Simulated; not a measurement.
# YRbS2, r2SCAN: a self-consistent calculation at fixed positions

Program: an electronic-structure code (development build), plane waves with its own PAW datasets. The cell is a known structure type with other elements put in, then strained and with its atoms displaced. It was generated, and needn't be a real material.

## Input

Lengths are in Å, energies in eV and positions fractional. Keys for the starting density, mixing and convergence are left out.

```yaml
crystal:
  lattice:
    - [4.264891, 0.011507, 0.032078]
    - [-2.12248, 3.584447, 0.044371]
    - [0.051542, -2.266936, 7.549934]
  atoms:
    - { symbol: "Y", position: [0.456171, 0.972566, 0.497954] }
    - { symbol: Rb, position: [0.99, 0.036072, 0.023462] }
    - { symbol: S, position: [0.274372, 0.476621, 0.698138] }
    - { symbol: S, position: [0.767125, 0.547859, 0.30638] }
kpoints:
  mp_grid: { grid: [5, 5, 3], shift: [0.0, 0.5, 0.0] }
magnetization:
  spin_polarized: false
scf:
  occupations: { method: fermi_dirac }
  lower_state_search: "off"
hamiltonian:
  pseudopotentials: { kind: paw }
  xc: r2scan
basis:
  ecutwfc: 500
```

## Result

- Free energy: -8957.7400 eV per cell, -2239.4350 eV per atom (its zero depends on the PAW datasets)
- Energy extrapolated to zero smearing: -8957.7400 eV per cell
- Valence electrons: 32
- k-points at the start of the run: 38
- Spin: not polarised

Electrons near each atom are the smooth valence density's integral over a sphere (radii in Å: Y 1.40, Rb 1.40, S 1.32). The spheres may overlap, only waves up to 11 Å⁻¹ are summed, and the values aren't ionic charges.

| Atom | Electrons |
|---|---|
| Y 1 | 8.70 |
| Rb 2 | 7.48 |
| S 3 | 5.36 |
| S 4 | 5.39 |

Long-wave Fourier components of the smooth valence density, as the integral over the cell of the density times exp(-iG·r), in electrons:

| h k l | d, Å | Re | Im |
|---|---|---|---|
| 0 0 1 | 7.586 | -5.41 | -1.17 |
| 0 0 2 | 3.793 | 5.76 | -1.22 |
| 1 0 0 | 3.645 | -1.01 | -1.36 |
| 1 -1 0 | 3.614 | 0.51 | 0.71 |
| 0 1 -1 | 3.527 | -0.16 | -1.44 |
| 1 -1 1 | 3.478 | 4.13 | 1.87 |
| 1 0 -1 | 3.466 | 4.36 | 3.36 |
| 0 1 0 | 3.456 | 4.14 | 0.44 |
| 1 0 1 | 3.130 | 15.1 | 0.37 |
| 1 -1 -1 | 3.083 | 14.0 | 2.11 |
| 0 1 -2 | 2.991 | 14.1 | 0.78 |
| 0 1 1 | 2.865 | 1.43 | -2.60 |
| 1 -1 2 | 2.846 | 1.09 | -0.82 |
| 1 0 -2 | 2.818 | 1.97 | -0.23 |

This state isn't known to be the ground state.
